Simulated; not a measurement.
# Ag4In2La2, a composed functional: a self-consistent calculation at fixed positions

Program: an electronic-structure code (development build), plane waves with its own PAW datasets. The cell is disordered. It was generated, and needn't be a real material.

## Input

Lengths are in Å, energies in eV and positions fractional. Keys for the starting density, mixing and convergence are left out.

```yaml
crystal:
  lattice:
    - [5.916715, 0.750946, 0.028571]
    - [-0.516108, 5.770682, -0.740978]
    - [-1.039948, -0.442171, 5.821774]
  atoms:
    - { symbol: Ag, position: [0.395986, 0.041698, 0.135198] }
    - { symbol: Ag, position: [0.614866, 0.511149, 0.278841] }
    - { symbol: Ag, position: [0.157436, 0.223751, 0.765261] }
    - { symbol: Ag, position: [0.709117, 0.056158, 0.742344] }
    - { symbol: In, position: [0.837183, 0.581155, 0.750271] }
    - { symbol: In, position: [0.056001, 0.437167, 0.185914] }
    - { symbol: La, position: [0.918817, 0.959521, 0.279582] }
    - { symbol: La, position: [0.318103, 0.691765, 0.661575] }
kpoints:
  mp_grid: { grid: [3, 3, 3], shift: [0.0, 0.0, 0.5] }
magnetization:
  spin_polarized: false
scf:
  occupations: { method: gaussian, width: 0.0141 }
  lower_state_search: "off"
hamiltonian:
  pseudopotentials: { kind: paw }
  xc: { exchange: { pbe: 0.43, rpbe: 0.57 }, correlation: pbesol }
basis:
  ecutwfc: 420
```

## Result

- Free energy: -54172.8595 eV per cell, -6771.6074 eV per atom (its zero depends on the PAW datasets)
- Energy extrapolated to zero smearing: -54172.8590 eV per cell
- Valence electrons: 124
- k-points at the start of the run: 14
- Spin: not polarised

Electrons near each atom are the smooth valence density's integral over a sphere (radii in Å: Ag 1.40, In 1.40, La 1.40). The spheres may overlap, only waves up to 11 Å⁻¹ are summed, and the values aren't ionic charges.

| Atom | Electrons |
|---|---|
| Ag 1 | 18.04 |
| Ag 2 | 18.04 |
| Ag 3 | 18.17 |
| Ag 4 | 18.02 |
| In 5 | 11.59 |
| In 6 | 11.62 |
| La 7 | 8.26 |
| La 8 | 8.28 |

Long-wave Fourier components of the smooth valence density, as the integral over the cell of the density times exp(-iG·r), in electrons:

| h k l | d, Å | Re | Im |
|---|---|---|---|
| 1 0 0 | 5.868 | -1.36 | 5.32 |
| 0 1 0 | 5.743 | 3.22 | -15.0 |
| 0 0 1 | 5.740 | 7.46 | 4.18 |
| 1 0 -1 | 4.518 | 1.38 | -22.9 |
| 0 1 -1 | 4.481 | 2.01 | -21.8 |
| 1 1 0 | 4.112 | -20.3 | -13.0 |
| 1 -1 0 | 4.097 | 2.26 | 0.19 |
| 1 1 -1 | 3.829 | -8.24 | 3.88 |
| 1 0 1 | 3.786 | -3.88 | 5.43 |
| 0 1 1 | 3.739 | 15.1 | 4.56 |
| 1 -1 1 | 3.344 | -28.4 | -7.24 |
| 1 -1 -1 | 3.326 | 13.6 | -3.69 |
| 1 1 1 | 3.005 | -26.0 | -10.6 |
| 2 0 0 | 2.934 | -9.07 | -10.0 |

This state isn't known to be the ground state.
